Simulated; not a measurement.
# La2Al2O6, PBE with spin-orbit coupling: a self-consistent calculation at fixed positions

Program: an electronic-structure code (development build), plane waves with its own PAW datasets. The cell is a known structure type with other elements put in, then strained and with its atoms displaced. It was generated, and needn't be a real material.

## Input

Lengths are in Å, energies in eV and positions fractional. Keys for the starting density, mixing and convergence are left out.

```yaml
crystal:
  lattice:
    - [2.710299, 1.563075, 4.34446]
    - [-2.713727, 1.565365, 4.345774]
    - [0.00027, -3.13501, 4.347484]
  atoms:
    - { symbol: La, position: [0.307113, 0.259401, 0.203755] }
    - { symbol: La, position: [0.722957, 0.759512, 0.730012] }
    - { symbol: Al, position: [0.985953, 0.986662, 0.013682] }
    - { symbol: Al, position: [0.511343, 0.52679, 0.496828] }
    - { symbol: O, position: [0.77379, 0.731171, 0.242669] }
    - { symbol: O, position: [0.213015, 0.828091, 0.684366] }
    - { symbol: O, position: [0.693499, 0.250762, 0.777572] }
    - { symbol: O, position: [0.235769, 0.29758, 0.726466] }
    - { symbol: O, position: [0.712098, 0.250006, 0.279274] }
    - { symbol: O, position: [0.301246, 0.727537, 0.22752] }
kpoints:
  mp_grid: { grid: [4, 4, 4], shift: [0.0, 0.0, 0.0] }
magnetization:
  noncollinear: true
  spin_orbit: true
scf:
  occupations: { method: fermi_dirac }
hamiltonian:
  pseudopotentials: { kind: paw_fr }
  xc: pbe
basis:
  ecutwfc: 420
```

## Result

- Free energy: -17006.1750 eV per cell, -1700.6175 eV per atom (its zero depends on the PAW datasets)
- Energy extrapolated to zero smearing: -17006.1750 eV per cell
- Valence electrons: 64
- k-points at the start of the run: 36
- Spin: spinor wavefunctions, with every site's spin moment under 0.01 μB

Electrons near each atom are the smooth valence density's integral over a sphere (radii in Å: La 1.40, Al 1.40, O 0.95). The spheres may overlap, only waves up to 11 Å⁻¹ are summed, and the values aren't ionic charges.

| Atom | Electrons |
|---|---|
| La 1 | 8.36 |
| La 2 | 8.20 |
| Al 3 | 3.40 |
| Al 4 | 4.48 |
| O 5 | 5.87 |
| O 6 | 5.78 |
| O 7 | 5.85 |
| O 8 | 5.73 |
| O 9 | 5.79 |
| O 10 | 5.79 |

Long-wave Fourier components of the smooth valence density, as the integral over the cell of the density times exp(-iG·r), in electrons:

| h k l | d, Å | Re | Im |
|---|---|---|---|
| 0 0 1 | 4.422 | -0.96 | -0.37 |
| 0 1 0 | 4.421 | -0.48 | -0.27 |
| 1 0 0 | 4.417 | -5.78 | 0.29 |
| 1 1 1 | 4.346 | 0.26 | 0.31 |
| 1 0 1 | 3.812 | 0.11 | 2.73 |
| 0 1 1 | 3.812 | 0.72 | 0.08 |
| 1 1 0 | 3.810 | 0.73 | 3.59 |
| 0 1 -1 | 2.714 | -2.73 | -3.50 |
| 1 -1 0 | 2.712 | -0.03 | -3.13 |
| 1 0 -1 | 2.712 | -2.46 | -1.54 |
| 1 1 2 | 2.679 | -0.92 | 0.08 |
| 1 2 1 | 2.678 | -1.00 | 3.15 |
| 2 1 1 | 2.676 | -1.62 | 2.34 |
| 1 -1 1 | 2.312 | 1.45 | 1.32 |

This state isn't known to be the ground state.
